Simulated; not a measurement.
# Li2N2O6, a composed functional: a self-consistent calculation at fixed positions

Program: an electronic-structure code (development build), plane waves with its own PAW datasets. The cell is a slab in vacuum. It was generated, and needn't be a real material.

## Input

Lengths are in Å, energies in eV and positions fractional. Keys for the starting density, mixing and convergence are left out.

```yaml
crystal:
  lattice:
    - [4.649044, 0.0, 0.0]
    - [-2.360531, -3.895036, 0.0]
    - [0.0, 0.0, 20.79329971]
  atoms:
    - { symbol: Li, position: [0.092536, 0.003754, 0.40878553] }
    - { symbol: Li, position: [0.648578, 0.270541, 0.53619837] }
    - { symbol: "N", position: [0.056686, 0.9402, 0.5879436] }
    - { symbol: "N", position: [0.41577, 0.637225, 0.46013345] }
    - { symbol: O, position: [0.08427, 0.458277, 0.58746247] }
    - { symbol: O, position: [0.524381, 0.921572, 0.58897383] }
    - { symbol: O, position: [0.61084, 0.486065, 0.59121447] }
    - { symbol: O, position: [0.378007, 0.090297, 0.47146403] }
    - { symbol: O, position: [0.895664, 0.630336, 0.46310535] }
    - { symbol: O, position: [0.860096, 0.108258, 0.46661316] }
kpoints:
  mp_grid: { grid: [5, 5, 1], shift: [0.5, 0.5, 0.0] }
magnetization:
  spin_polarized: false
scf:
  occupations: { method: cold, width: 0.0371 }
  lower_state_search: "off"
hamiltonian:
  pseudopotentials: { kind: paw }
  xc: { exchange: { b88: 0.55, slater: 0.45 }, correlation: pbesol }
efield:
  axis: 3
  dipole_correction: true
basis:
  ecutwfc: 420
```

## Result

- Free energy: -4491.0684 eV per cell, -449.1068 eV per atom (its zero depends on the PAW datasets)
- Energy extrapolated to zero smearing: -4491.0677 eV per cell
- Valence electrons: 52
- k-points at the start of the run: 13
- Spin: not polarised

Electrons near each atom are the smooth valence density's integral over a sphere (radii in Å: Li 1.40, N 1.02, O 0.95). The spheres may overlap, only waves up to 11 Å⁻¹ are summed, and the values aren't ionic charges.

| Atom | Electrons |
|---|---|
| Li 1 | 4.14 |
| Li 2 | 5.91 |
| N 3 | 3.93 |
| N 4 | 4.01 |
| O 5 | 5.11 |
| O 6 | 5.16 |
| O 7 | 5.21 |
| O 8 | 5.29 |
| O 9 | 5.23 |
| O 10 | 5.23 |

Long-wave Fourier components of the smooth valence density, as the integral over the cell of the density times exp(-iG·r), in electrons:

| h k l | d, Å | Re | Im |
|---|---|---|---|
| 0 0 1 | 20.793 | -47.0 | 6.38 |
| 0 0 2 | 10.397 | 33.8 | -9.40 |
| 0 0 3 | 6.931 | -16.6 | 7.23 |
| 0 0 4 | 5.198 | 0.73 | -0.31 |
| 0 0 5 | 4.159 | 9.89 | -8.99 |
| 1 -1 0 | 4.008 | -1.89 | -3.22 |
| 1 0 0 | 3.976 | -0.27 | 2.29 |
| 1 -1 1 | 3.936 | 1.45 | 1.37 |
| 1 -1 -1 | 3.936 | 2.46 | 4.76 |
| 1 0 1 | 3.905 | -0.43 | -4.24 |
| 1 0 -1 | 3.905 | 1.01 | -0.33 |
| 0 1 0 | 3.895 | 2.06 | 0.45 |
| 0 1 1 | 3.828 | -2.23 | -2.47 |
| 0 1 -1 | 3.828 | -1.94 | 2.22 |

This state isn't known to be the ground state.
